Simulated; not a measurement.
# Ge4Ho2As4, PBE: a self-consistent calculation at fixed positions

Program: an electronic-structure code (development build), plane waves with its own PAW datasets. The cell is disordered. It was generated, and needn't be a real material.

## Input

Lengths are in Å, energies in eV and positions fractional. Keys for the starting density, mixing and convergence are left out.

```yaml
crystal:
  lattice:
    - [6.402653, 0.002428, -0.772465]
    - [-0.4638, 5.514215, -0.734987]
    - [-0.204884, 0.14496, 7.222513]
  atoms:
    - { symbol: Ge, position: [0.367453, 0.23024, 0.68957] }
    - { symbol: Ge, position: [0.91742, 0.249149, 0.191078] }
    - { symbol: Ge, position: [0.588201, 0.771633, 0.520649] }
    - { symbol: Ge, position: [0.191932, 0.553764, 0.444887] }
    - { symbol: Ho, position: [0.020798, 0.562116, 0.838855] }
    - { symbol: Ho, position: [0.566433, 0.671211, 0.076492] }
    - { symbol: As, position: [0.994072, 0.965172, 0.552932] }
    - { symbol: As, position: [0.689998, 0.294569, 0.487247] }
    - { symbol: As, position: [0.33259, 0.16237, 0.132968] }
    - { symbol: As, position: [0.740632, 0.068158, 0.836288] }
kpoints:
  mp_grid: { grid: [3, 3, 3], shift: [0.5, 0.5, 0.5] }
magnetization:
  spin_polarized: false
scf:
  occupations: { method: fermi_dirac }
  lower_state_search: "off"
hamiltonian:
  pseudopotentials: { kind: paw }
  xc: pbe
basis:
  ecutwfc: 420
```

## Result

- Free energy: -59238.3233 eV per cell, -5923.8323 eV per atom (its zero depends on the PAW datasets)
- Energy extrapolated to zero smearing: -59237.5676 eV per cell
- Valence electrons: 158
- k-points at the start of the run: 14
- Spin: not polarised

Electrons near each atom are the smooth valence density's integral over a sphere (radii in Å: Ge 1.40, Ho 1.40, As 1.40). The spheres may overlap, only waves up to 11 Å⁻¹ are summed, and the values aren't ionic charges.

| Atom | Electrons |
|---|---|
| Ge 1 | 12.69 |
| Ge 2 | 12.69 |
| Ge 3 | 12.75 |
| Ge 4 | 12.69 |
| Ho 5 | 18.87 |
| Ho 6 | 18.85 |
| As 7 | 13.88 |
| As 8 | 13.87 |
| As 9 | 13.73 |
| As 10 | 13.94 |

Long-wave Fourier components of the smooth valence density, as its integral over the cell times exp(-iG·r), in electrons:

| h k l | d, Å | Re | Im |
|---|---|---|---|
| 0 0 1 | 7.095 | -8.54 | 9.49 |
| 1 0 0 | 6.356 | -1.29 | 11.6 |
| 0 1 0 | 5.529 | -5.44 | -12.1 |
| 1 0 -1 | 5.151 | -0.17 | -9.12 |
| 0 1 -1 | 4.642 | -0.73 | -3.73 |
| 1 0 1 | 4.404 | -7.80 | 11.6 |
| 1 -1 0 | 4.357 | -1.33 | 16.7 |
| 0 1 1 | 4.126 | -8.61 | 5.39 |
| 1 1 0 | 4.008 | -7.96 | 6.02 |
| 1 1 -1 | 3.807 | 12.7 | -4.48 |
| 1 -1 -1 | 3.733 | -9.63 | 10.7 |
| 1 -1 1 | 3.693 | 9.57 | -5.53 |
| 0 0 2 | 3.547 | 18.1 | -15.5 |
| 1 0 -2 | 3.327 | -7.79 | -14.6 |

This state isn't known to be the ground state.
